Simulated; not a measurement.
# Al4Li2Pd, LDA with spin-orbit coupling: a self-consistent calculation at fixed positions

Program: an electronic-structure code (development build), plane waves with its own PAW datasets. The cell is a crystal's, with a point defect. It was generated, and needn't be a real material.

## Input

Lengths are in Å, energies in eV and positions fractional. Keys for the starting density, mixing and convergence are left out.

```yaml
crystal:
  lattice:
    - [-3.027392, -0.003178, 3.03976]
    - [3.020819, -0.030604, 3.033187]
    - [-0.027426, 6.098773, -0.033782]
  atoms:
    - { symbol: Al, position: [0.001777, 0.503525, 0.250883] }
    - { symbol: Al, position: [0.493124, 0.989254, 0.744611] }
    - { symbol: Al, position: [0.002486, 0.506851, 0.739808] }
    - { symbol: Al, position: [0.512675, 0.001769, 0.244769] }
    - { symbol: Li, position: [0.01319, 0.998162, 0.000526] }
    - { symbol: Li, position: [0.499123, 0.482295, 0.503683] }
    - { symbol: Pd, position: [0.495099, 0.497242, 0.99941], spin: 1, spin_axis: [-0.0045, 0.99997, -0.00554] }
kpoints:
  mp_grid: { grid: [4, 4, 3], shift: [0.5, 0.5, 0.0] }
magnetization:
  noncollinear: true
  spin_orbit: true
scf:
  occupations: { method: fermi_dirac }
hamiltonian:
  pseudopotentials: { kind: paw_fr }
  xc: lda
basis:
  ecutwfc: 420
```

## Result

- Free energy: -9303.3645 eV per cell, -1329.0521 eV per atom (its zero depends on the PAW datasets)
- Energy extrapolated to zero smearing: -9303.3240 eV per cell
- Valence electrons: 36
- k-points at the start of the run: 48
- Spin: spinor wavefunctions, with every site's spin moment under 0.01 μB

Electrons near each atom are the smooth valence density's integral over a sphere (radii in Å: Al 1.40, Li 1.40, Pd 1.40). The spheres may overlap, only waves up to 11 Å⁻¹ are summed, and the values aren't ionic charges.

| Atom | Electrons |
|---|---|
| Al 1 | 2.04 |
| Al 2 | 2.04 |
| Al 3 | 2.03 |
| Al 4 | 2.05 |
| Li 5 | 3.15 |
| Li 6 | 3.13 |
| Pd 7 | 17.53 |

Long-wave Fourier components of the smooth valence density, as its integral over the cell times exp(-iG·r), in electrons:

| h k l | d, Å | Re | Im |
|---|---|---|---|
| 0 0 1 | 6.098 | 15.9 | 0.10 |
| 1 0 0 | 4.290 | -14.4 | -0.64 |
| 0 1 0 | 4.280 | -14.3 | -0.31 |
| 0 1 -1 | 3.527 | -8.80 | 0.14 |
| 1 0 -1 | 3.511 | -9.10 | -0.45 |
| 1 0 1 | 3.506 | -8.85 | -0.67 |
| 0 1 1 | 3.480 | -8.90 | -0.08 |
| 0 0 2 | 3.049 | 13.6 | -0.16 |
| 1 1 0 | 3.036 | 13.5 | 0.70 |
| 1 -1 0 | 3.024 | 13.5 | -0.20 |
| 1 1 -1 | 2.730 | 10.7 | 0.11 |
| 1 -1 1 | 2.719 | 10.7 | 0.24 |
| 1 1 1 | 2.706 | 10.7 | 0.26 |
| 1 -1 -1 | 2.700 | 10.6 | 0.09 |

This state isn't known to be the ground state.
